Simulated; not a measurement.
# Cu2N2, PBE +U: a self-consistent calculation at fixed positions

Program: an electronic-structure code (development build), plane waves with its own PAW datasets. The cell is a known structure type with other elements put in, at an estimated volume. It was generated, and needn't be a real material.

## Input

Lengths are in Å, energies in eV and positions fractional. Keys for the starting density, mixing and convergence are left out.

```yaml
crystal:
  lattice:
    - [4.08105827, 2.04052914, 2.04052914]
    - [2.04052914, 4.08105827, 2.04052914]
    - [2.04052914, 2.04052914, 4.08105827]
  atoms:
    - { symbol: Cu, position: [0.0, 0.0, 0.0], spin: 2.0 }
    - { symbol: Cu, position: [0.5, 0.5, 0.5], spin: 2.0 }
    - { symbol: "N", position: [0.25, 0.25, 0.25] }
    - { symbol: "N", position: [0.75, 0.75, 0.75] }
kpoints:
  mp_grid: { grid: [7, 7, 7], shift: [0.5, 0.5, 0.5] }
magnetization:
  spin_polarized: true
scf:
  occupations: { method: gaussian, width: 0.0605 }
hamiltonian:
  pseudopotentials: { kind: paw }
  xc: pbe
  hubbard:
    projectors: all-electron-ortho-atomic
    sites: [{ species: Cu, l: d, u_eff: 3.89 }]
basis:
  ecutwfc: 420
```

## Result

- Free energy: -14011.9466 eV per cell, -3502.9867 eV per atom (its zero depends on the PAW datasets)
- Energy extrapolated to zero smearing: -14011.9441 eV per cell
- Valence electrons: 48
- k-points at the start of the run: 44
- Spin: collinear, with every site's spin moment under 0.01 μB

Electrons near each atom are the smooth valence density's integral over a sphere (radii in Å: Cu 1.40, N 1.02). The spheres may overlap, only waves up to 11 Å⁻¹ are summed, and the values aren't ionic charges.

| Atom | Electrons |
|---|---|
| Cu 1 | 19.39 |
| Cu 2 | 19.39 |
| N 3 | 4.85 |
| N 4 | 4.85 |

Long-wave Fourier components of the smooth valence density, as its integral over the cell times exp(-iG·r), in electrons:

| h k l | d, Å | Re | Im |
|---|---|---|---|
| 2 2 2 | 2.356 | 20.3 | 0.00 |
| 0 1 1 | 2.356 | 20.3 | 0.00 |
| 1 0 1 | 2.356 | 20.3 | 0.00 |
| 1 1 0 | 2.356 | 20.3 | 0.00 |
| 1 1 2 | 2.041 | 27.3 | 0.00 |
| 1 2 1 | 2.041 | 27.3 | 0.00 |
| 2 1 1 | 2.041 | 27.3 | 0.00 |
| 2 3 3 | 1.443 | 18.2 | 0.00 |
| 3 2 3 | 1.443 | 18.2 | 0.00 |
| 3 3 2 | 1.443 | 18.2 | 0.00 |
| 0 1 -1 | 1.443 | 18.2 | 0.00 |
| 1 0 -1 | 1.443 | 18.2 | 0.00 |
| 1 -1 0 | 1.443 | 18.2 | 0.00 |
| 3 3 4 | 1.230 | 12.0 | 0.00 |

This state isn't known to be the ground state.
